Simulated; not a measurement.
# Cs4Au4In2, r2SCAN with spin-orbit coupling: a self-consistent calculation at fixed positions

Program: an electronic-structure code (development build), plane waves with its own PAW datasets. The cell is a known structure type with other elements put in, at an estimated volume. It was generated, and needn't be a real material.

## Input

Lengths are in Å, energies in eV and positions fractional. Keys for the starting density, mixing and convergence are left out.

```yaml
crystal:
  lattice:
    - [0.0, 6.582983, 0.0]
    - [5.719614, -3.291491, 0.0]
    - [2.142725, 0.0, -8.803166]
  atoms:
    - { symbol: Cs, position: [0.49104, 0.70288, 0.64786] }
    - { symbol: Cs, position: [0.78816, 0.29712, 0.85214] }
    - { symbol: Cs, position: [0.50896, 0.29712, 0.35214] }
    - { symbol: Cs, position: [0.21184, 0.70288, 0.14786] }
    - { symbol: Au, position: [0.2688, 0.26626, 0.99699] }
    - { symbol: Au, position: [0.00254, 0.73374, 0.50301] }
    - { symbol: Au, position: [0.7312, 0.73374, 0.00301] }
    - { symbol: Au, position: [0.99746, 0.26626, 0.49699] }
    - { symbol: In, position: [0.1345, 0.0, 0.75] }
    - { symbol: In, position: [0.8655, 0.0, 0.25] }
kpoints:
  mp_grid: { grid: [3, 3, 2], shift: [0.0, 0.5, 0.0] }
magnetization:
  noncollinear: true
  spin_orbit: true
scf:
  occupations: { method: fermi_dirac, width: 0.0273 }
hamiltonian:
  pseudopotentials: { kind: paw_fr }
  xc: r2scan
basis:
  ecutwfc: 500
```

## Result

- Free energy: -86453.0557 eV per cell, -8645.3056 eV per atom (its zero depends on the PAW datasets)
- Energy extrapolated to zero smearing: -86453.0506 eV per cell
- Valence electrons: 138
- k-points at the start of the run: 8
- Spin: spinor wavefunctions, with every site's spin moment under 0.01 μB

Electrons near each atom are the smooth valence density's integral over a sphere (radii in Å: Cs 1.40, Au 1.40, In 1.40). The spheres may overlap, only waves up to 11 Å⁻¹ are summed, and the values aren't ionic charges.

| Atom | Electrons |
|---|---|
| Cs 1 | 6.70 |
| Cs 2 | 6.70 |
| Cs 3 | 6.70 |
| Cs 4 | 6.70 |
| Au 5 | 17.80 |
| Au 6 | 17.80 |
| Au 7 | 17.80 |
| Au 8 | 17.80 |
| In 9 | 11.38 |
| In 10 | 11.38 |

Long-wave Fourier components of the smooth valence density, as its integral over the cell times exp(-iG·r), in electrons:

| h k l | d, Å | Re | Im |
|---|---|---|---|
| 1 0 0 | 5.664 | 34.1 | 0.00 |
| 1 -1 0 | 5.664 | 34.1 | 0.00 |
| 0 1 0 | 5.557 | 7.60 | 0.00 |
| 1 0 1 | 5.048 | -19.4 | 0.00 |
| 1 -1 -1 | 5.048 | 19.4 | 0.00 |
| 1 0 -1 | 4.522 | -34.2 | 0.00 |
| 1 -1 1 | 4.522 | 34.2 | 0.00 |
| 0 0 2 | 4.402 | 34.8 | 0.00 |
| 0 1 2 | 3.933 | -3.76 | 0.00 |
| 1 0 2 | 3.698 | 6.93 | 0.00 |
| 1 -1 -2 | 3.698 | 6.93 | 0.00 |
| 2 -1 0 | 3.292 | -11.5 | 0.00 |
| 1 0 -2 | 3.289 | 19.3 | 0.00 |
| 1 -1 2 | 3.289 | 19.3 | 0.00 |

This state isn't known to be the ground state.
